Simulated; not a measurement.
# Ba4Br4F4, a composed functional: a self-consistent calculation at fixed positions

Program: an electronic-structure code (development build), plane waves with its own PAW datasets. The cell is disordered. It was generated, and needn't be a real material.

## Input

Lengths are in Å, energies in eV and positions fractional. Keys for the starting density, mixing and convergence are left out.

```yaml
crystal:
  lattice:
    - [6.807487, -0.010183, -1.352062]
    - [-0.328748, 6.918416, -0.252641]
    - [-0.336989, -0.015952, 6.493011]
  atoms:
    - { symbol: Ba, position: [0.065628, 0.812284, 0.974521] }
    - { symbol: Ba, position: [0.561612, 0.597693, 0.003134] }
    - { symbol: Ba, position: [0.000558, 0.301681, 0.725315] }
    - { symbol: Ba, position: [0.288566, 0.269991, 0.299479] }
    - { symbol: Br, position: [0.621955, 0.662063, 0.535727] }
    - { symbol: Br, position: [0.241585, 0.713487, 0.535266] }
    - { symbol: Br, position: [0.555211, 0.191886, 0.755448] }
    - { symbol: Br, position: [0.817112, 0.233103, 0.143741] }
    - { symbol: F, position: [0.679972, 0.148096, 0.401091] }
    - { symbol: F, position: [0.403004, 0.053001, 0.978404] }
    - { symbol: F, position: [0.698242, 0.968292, 0.954585] }
    - { symbol: F, position: [0.534498, 0.965587, 0.499289] }
kpoints:
  mp_grid: { grid: [3, 3, 3], shift: [0.5, 0.5, 0.5] }
magnetization:
  spin_polarized: false
scf:
  occupations: { method: fermi_dirac }
  lower_state_search: "off"
hamiltonian:
  pseudopotentials: { kind: paw }
  xc:
    exchange: { pbe: { weight: 1.0, kappa: 0.463, mu: 0.1458 } }
    correlation: pbesol
basis:
  ecutwfc: 420
```

## Result

- Free energy: -37710.4810 eV per cell, -3142.5401 eV per atom (its zero depends on the PAW datasets)
- Energy extrapolated to zero smearing: -37710.3537 eV per cell
- Valence electrons: 96
- k-points at the start of the run: 14
- Spin: not polarised

Electrons near each atom are the smooth valence density's integral over a sphere (radii in Å: Ba 1.40, Br 1.40, F 0.96). The spheres may overlap, only waves up to 11 Å⁻¹ are summed, and the values aren't ionic charges.

| Atom | Electrons |
|---|---|
| Ba 1 | 7.33 |
| Ba 2 | 7.37 |
| Ba 3 | 7.34 |
| Ba 4 | 7.37 |
| Br 5 | 6.11 |
| Br 6 | 6.08 |
| Br 7 | 6.23 |
| Br 8 | 6.17 |
| F 9 | 6.65 |
| F 10 | 6.64 |
| F 11 | 6.70 |
| F 12 | 6.66 |

Long-wave Fourier components of the smooth valence density, as its integral over the cell times exp(-iG·r), in electrons:

| h k l | d, Å | Re | Im |
|---|---|---|---|
| 0 1 0 | 6.917 | 14.9 | -8.97 |
| 1 0 0 | 6.719 | -18.6 | 8.14 |
| 0 0 1 | 6.296 | 4.64 | 3.96 |
| 1 0 -1 | 5.293 | 6.36 | 0.50 |
| 1 -1 0 | 4.949 | -14.4 | 6.37 |
| 0 1 -1 | 4.771 | 9.84 | 1.67 |
| 1 1 0 | 4.700 | -4.64 | 4.92 |
| 0 1 1 | 4.549 | -0.67 | 1.65 |
| 1 -1 -1 | 4.204 | 7.89 | -3.89 |
| 1 1 -1 | 4.203 | -0.47 | 2.69 |
| 1 0 1 | 4.115 | 4.11 | 2.71 |
| 1 -1 1 | 3.638 | 7.06 | -9.75 |
| 0 2 0 | 3.458 | -6.50 | -9.50 |
| 1 1 1 | 3.442 | 4.08 | -2.02 |

This state isn't known to be the ground state.
